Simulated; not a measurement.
# Fe7Mo6, PBE: a self-consistent calculation at fixed positions

Program: an electronic-structure code (development build), plane waves with its own PAW datasets. The cell is strained, with displaced atoms. It was generated, and needn't be a real material.

## Input

Lengths are in Å, energies in eV and positions fractional. Keys for the starting density, mixing and convergence are left out.

```yaml
crystal:
  lattice:
    - [4.686172, 0.00143, 0.004306]
    - [-2.341848, 4.064356, -0.002474]
    - [-2.3348, 1.353631, 8.562244]
  atoms:
    - { symbol: Fe, position: [0.985906, 0.993765, 0.007618] }
    - { symbol: Fe, position: [0.595831, 0.904838, 0.759767] }
    - { symbol: Fe, position: [0.081998, 0.887953, 0.76535] }
    - { symbol: Fe, position: [0.076768, 0.395324, 0.77597] }
    - { symbol: Fe, position: [0.899827, 0.585561, 0.223737] }
    - { symbol: Fe, position: [0.931369, 0.104975, 0.224008] }
    - { symbol: Fe, position: [0.419473, 0.087782, 0.228414] }
    - { symbol: Mo, position: [0.162485, 0.847847, 0.490443] }
    - { symbol: Mo, position: [0.834023, 0.179493, 0.493297] }
    - { symbol: Mo, position: [0.360546, 0.663833, 0.048024] }
    - { symbol: Mo, position: [0.654503, 0.367175, 0.950245] }
    - { symbol: Mo, position: [0.455335, 0.526959, 0.351949] }
    - { symbol: Mo, position: [0.555839, 0.452982, 0.638762] }
kpoints:
  mp_grid: { grid: [5, 5, 2], shift: [0.5, 0.5, 0.0] }
magnetization:
  spin_polarized: false
scf:
  occupations: { method: fermi_dirac }
  lower_state_search: "off"
hamiltonian:
  pseudopotentials: { kind: paw }
  xc: pbe
basis:
  ecutwfc: 420
```

## Result

- Free energy: -61099.1440 eV per cell, -4699.9342 eV per atom (its zero depends on the PAW datasets)
- Energy extrapolated to zero smearing: -61098.8376 eV per cell
- Valence electrons: 196
- k-points at the start of the run: 26
- Spin: not polarised

Electrons near each atom are the smooth valence density's integral over a sphere (radii in Å: Fe 1.40, Mo 1.40). The spheres may overlap, only waves up to 11 Å⁻¹ are summed, and the values aren't ionic charges.

| Atom | Electrons |
|---|---|
| Fe 1 | 16.40 |
| Fe 2 | 16.45 |
| Fe 3 | 16.42 |
| Fe 4 | 16.42 |
| Fe 5 | 16.58 |
| Fe 6 | 16.60 |
| Fe 7 | 16.54 |
| Mo 8 | 12.86 |
| Mo 9 | 12.86 |
| Mo 10 | 12.78 |
| Mo 11 | 12.75 |
| Mo 12 | 13.11 |
| Mo 13 | 13.04 |

Long-wave Fourier components of the smooth valence density, as its integral over the cell times exp(-iG·r), in electrons:

| h k l | d, Å | Re | Im |
|---|---|---|---|
| 0 0 1 | 8.565 | 10.0 | -2.13 |
| 0 0 2 | 4.282 | -31.8 | -3.02 |
| 0 1 0 | 4.015 | 12.9 | -0.74 |
| 1 0 0 | 4.012 | 15.9 | 4.24 |
| 1 -1 -1 | 4.008 | 15.4 | 3.62 |
| 0 1 1 | 3.876 | -2.38 | 1.39 |
| 1 -1 0 | 3.872 | 3.57 | -2.18 |
| 1 0 -1 | 3.870 | 5.53 | 0.43 |
| 0 1 -1 | 3.435 | 12.9 | 2.61 |
| 1 0 1 | 3.435 | 10.2 | 1.76 |
| 1 -1 -2 | 3.429 | 11.1 | 0.51 |
| 0 1 2 | 3.188 | -1.21 | -3.17 |
| 1 -1 1 | 3.188 | -4.61 | 1.05 |
| 1 0 -2 | 3.184 | -6.18 | -0.27 |

This state isn't known to be the ground state.
